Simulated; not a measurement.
# ZnBr2, a composed functional: a self-consistent calculation at fixed positions

Program: an electronic-structure code (development build), plane waves with its own PAW datasets. The cell is a known structure type with other elements put in, then strained and with its atoms displaced. It was generated, and needn't be a real material.

## Input

Lengths are in Å, energies in eV and positions fractional. Keys for the starting density, mixing and convergence are left out.

```yaml
crystal:
  lattice:
    - [1.820474, 3.190568, 0.028598]
    - [-1.857112, 3.211721, 0.021148]
    - [0.012448, 0.047986, 6.185011]
  atoms:
    - { symbol: Zn, position: [0.023153, 0.003432, 0.978457] }
    - { symbol: Br, position: [0.358038, 0.327833, 0.263273] }
    - { symbol: Br, position: [0.592456, 0.693217, 0.746246] }
kpoints:
  mp_grid: { grid: [4, 4, 2], shift: [0, 0, 0] }
magnetization:
  spin_polarized: false
scf:
  occupations: { method: fermi_dirac }
hamiltonian:
  pseudopotentials: { kind: paw }
  xc:
    exchange: pbe
    correlation: pbe
    exx: [{ coeff: 0.377, omega: 0.933 }, { coeff: 0.031 }]
basis:
  ecutwfc: 420
```

## Result

The hybrid ran on the mesh above. Its free energy and density were then corrected to a 6×6×3 mesh, by adding the change that a PBE run showed between the two meshes.

- Free energy: -8891.7856 eV per cell, -2963.9285 eV per atom (its zero depends on the PAW datasets)
- Valence electrons: 26
- k-points at the start of the run: 20
- Spin: not polarised

Electrons near each atom are the smooth valence density's integral over a sphere (radii in Å: Zn 1.40, Br 1.40). The spheres may overlap, only waves up to 11 Å⁻¹ are summed, and the values aren't ionic charges.

| Atom | Electrons |
|---|---|
| Zn 1 | 11.10 |
| Br 2 | 6.06 |
| Br 3 | 6.18 |

Long-wave Fourier components of the smooth valence density, as its integral over the cell times exp(-iG·r), in electrons:

| h k l | d, Å | Re | Im |
|---|---|---|---|
| 0 0 1 | 6.184 | 10.0 | 1.39 |
| 0 1 0 | 3.205 | 6.06 | 0.00 |
| 1 1 0 | 3.201 | 6.60 | -1.62 |
| 1 0 0 | 3.173 | 3.88 | -2.00 |
| 0 0 2 | 3.092 | 2.20 | 2.67 |
| 1 1 1 | 2.861 | 13.2 | 0.04 |
| 0 1 1 | 2.850 | 3.52 | 1.39 |
| 0 1 -1 | 2.841 | 12.8 | -1.45 |
| 1 0 1 | 2.836 | 4.91 | -0.52 |
| 1 1 -1 | 2.825 | 3.05 | -3.02 |
| 1 0 -1 | 2.810 | 11.2 | -1.60 |
| 1 1 2 | 2.241 | 7.62 | 0.78 |
| 0 1 2 | 2.230 | 7.99 | 1.59 |
| 1 0 2 | 2.227 | 8.95 | 1.06 |

This state isn't known to be the ground state.
